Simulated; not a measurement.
# Pb2Tl4Zr2S8, PBE: a self-consistent calculation at fixed positions

Program: an electronic-structure code (development build), plane waves with its own PAW datasets. The cell matches entry 4337049 of the Crystallography Open Database, at 1.003 times its volume per atom.

## Input

Lengths are in Å, energies in eV and positions fractional. Keys for the starting density, mixing and convergence are left out.

```yaml
crystal:
  lattice:
    - [0.0, 8.222139, 0.0]
    - [7.735157, -4.111069, 0.0]
    - [2.210558, 0.0, -6.386221]
  atoms:
    - { symbol: Pb, position: [0.62385, 0.0, 0.75] }
    - { symbol: Pb, position: [0.37615, 0.0, 0.25] }
    - { symbol: Tl, position: [0.62381, 0.4984, 0.76771] }
    - { symbol: Tl, position: [0.12541, 0.5016, 0.73229] }
    - { symbol: Tl, position: [0.37619, 0.5016, 0.23229] }
    - { symbol: Tl, position: [0.87459, 0.4984, 0.26771] }
    - { symbol: Zr, position: [0.1226, 0.0, 0.75] }
    - { symbol: Zr, position: [0.8774, 0.0, 0.25] }
    - { symbol: S, position: [0.2008, 0.1932, 0.9984] }
    - { symbol: S, position: [0.0076, 0.8068, 0.5016] }
    - { symbol: S, position: [0.7992, 0.8068, 0.0016] }
    - { symbol: S, position: [0.9924, 0.1932, 0.4984] }
    - { symbol: S, position: [0.4457, 0.2132, 0.5359] }
    - { symbol: S, position: [0.2325, 0.7868, 0.9641] }
    - { symbol: S, position: [0.5543, 0.7868, 0.4641] }
    - { symbol: S, position: [0.7675, 0.2132, 0.0359] }
kpoints:
  mp_grid: { grid: [3, 3, 3], shift: [0.0, 0.5, 0.5] }
magnetization:
  spin_polarized: false
scf:
  occupations: { method: fermi_dirac }
  lower_state_search: "off"
hamiltonian:
  pseudopotentials: { kind: paw }
  xc: pbe
basis:
  ecutwfc: 420
```

## Result

- Free energy: -85187.9557 eV per cell, -5324.2472 eV per atom (its zero depends on the PAW datasets)
- Energy extrapolated to zero smearing: -85187.9554 eV per cell
- Valence electrons: 152
- k-points at the start of the run: 10
- Spin: not polarised

Electrons near each atom are the smooth valence density's integral over a sphere (radii in Å: Pb 1.40, Tl 1.40, Zr 1.40, S 1.32). The spheres may overlap, only waves up to 11 Å⁻¹ are summed, and the values aren't ionic charges.

| Atom | Electrons |
|---|---|
| Pb 1 | 11.87 |
| Pb 2 | 11.87 |
| Tl 3 | 11.16 |
| Tl 4 | 11.16 |
| Tl 5 | 11.16 |
| Tl 6 | 11.16 |
| Zr 7 | 9.96 |
| Zr 8 | 9.96 |
| S 9 | 5.36 |
| S 10 | 5.36 |
| S 11 | 5.36 |
| S 12 | 5.36 |
| S 13 | 5.31 |
| S 14 | 5.31 |
| S 15 | 5.31 |
| S 16 | 5.31 |

Long-wave Fourier components of the smooth valence density, as its integral over the cell times exp(-iG·r), in electrons:

| h k l | d, Å | Re | Im |
|---|---|---|---|
| 0 1 0 | 7.310 | 11.7 | 0.00 |
| 1 0 0 | 7.167 | 2.14 | 0.00 |
| 1 -1 0 | 7.167 | 2.14 | 0.00 |
| 1 0 1 | 5.200 | 0.16 | 0.00 |
| 1 -1 -1 | 5.200 | -0.16 | 0.00 |
| 1 0 -1 | 4.428 | -0.24 | 0.00 |
| 1 -1 1 | 4.428 | 0.24 | 0.00 |
| 1 1 0 | 4.192 | -1.65 | 0.00 |
| 1 -2 0 | 4.192 | -1.65 | 0.00 |
| 2 -1 0 | 4.111 | -2.30 | 0.00 |
| 1 1 1 | 4.069 | 1.05 | 0.00 |
| 1 -2 -1 | 4.069 | -1.05 | 0.00 |
| 0 2 0 | 3.655 | 41.7 | 0.00 |
| 2 0 0 | 3.583 | 0.65 | 0.00 |

This state isn't known to be the ground state.
